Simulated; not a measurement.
# Sb2CuHf, PBE: a self-consistent calculation at fixed positions

Program: an electronic-structure code (development build), plane waves with its own PAW datasets. The cell is a known structure type with other elements put in, at an estimated volume. It was generated, and needn't be a real material.

## Input

Lengths are in Å, energies in eV and positions fractional. Keys for the starting density, mixing and convergence are left out.

```yaml
crystal:
  lattice:
    - [0.0, 3.5668, 3.5668]
    - [3.5668, 0.0, 3.5668]
    - [3.5668, 3.5668, 0.0]
  atoms:
    - { symbol: Sb, position: [0.0, 0.0, 0.0] }
    - { symbol: Sb, position: [0.75, 0.75, 0.75] }
    - { symbol: Cu, position: [0.5, 0.5, 0.5] }
    - { symbol: Hf, position: [0.25, 0.25, 0.25] }
kpoints:
  mp_grid: { grid: [5, 5, 5], shift: [0.0, 0.0, 0.0] }
magnetization:
  spin_polarized: false
scf:
  occupations: { method: fermi_dirac }
  lower_state_search: "off"
hamiltonian:
  pseudopotentials: { kind: paw }
  xc: pbe
basis:
  ecutwfc: 420
```

## Result

- Free energy: -35314.4392 eV per cell, -8828.6098 eV per atom (its zero depends on the PAW datasets)
- Energy extrapolated to zero smearing: -35314.3822 eV per cell
- Valence electrons: 75
- k-points at the start of the run: 10
- Spin: not polarised

Electrons near each atom are the smooth valence density's integral over a sphere (radii in Å: Sb 1.40, Cu 1.40, Hf 1.40). The spheres may overlap, only waves up to 11 Å⁻¹ are summed, and the values aren't ionic charges.

| Atom | Electrons |
|---|---|
| Sb 1 | 13.15 |
| Sb 2 | 13.04 |
| Cu 3 | 18.30 |
| Hf 4 | 23.77 |

Long-wave Fourier components of the smooth valence density, as the integral over the cell of the density times exp(-iG·r), in electrons:

| h k l | d, Å | Re | Im |
|---|---|---|---|
| 0 0 1 | 4.119 | -5.30 | -9.49 |
| 0 1 0 | 4.119 | -5.30 | -9.49 |
| 1 0 0 | 4.119 | -5.30 | -9.49 |
| 1 1 1 | 4.119 | -5.30 | 9.49 |
| 0 1 1 | 3.567 | -3.45 | 0.00 |
| 1 0 1 | 3.567 | -3.45 | 0.00 |
| 1 1 0 | 3.567 | -3.45 | 0.00 |
| 0 1 -1 | 2.522 | 43.6 | 0.00 |
| 1 0 -1 | 2.522 | 43.6 | 0.00 |
| 1 1 2 | 2.522 | 43.6 | 0.00 |
| 1 2 1 | 2.522 | 43.6 | 0.00 |
| 1 -1 0 | 2.522 | 43.6 | 0.00 |
| 2 1 1 | 2.522 | 43.6 | 0.00 |
| 0 1 2 | 2.151 | -5.67 | 6.76 |

This state isn't known to be the ground state.
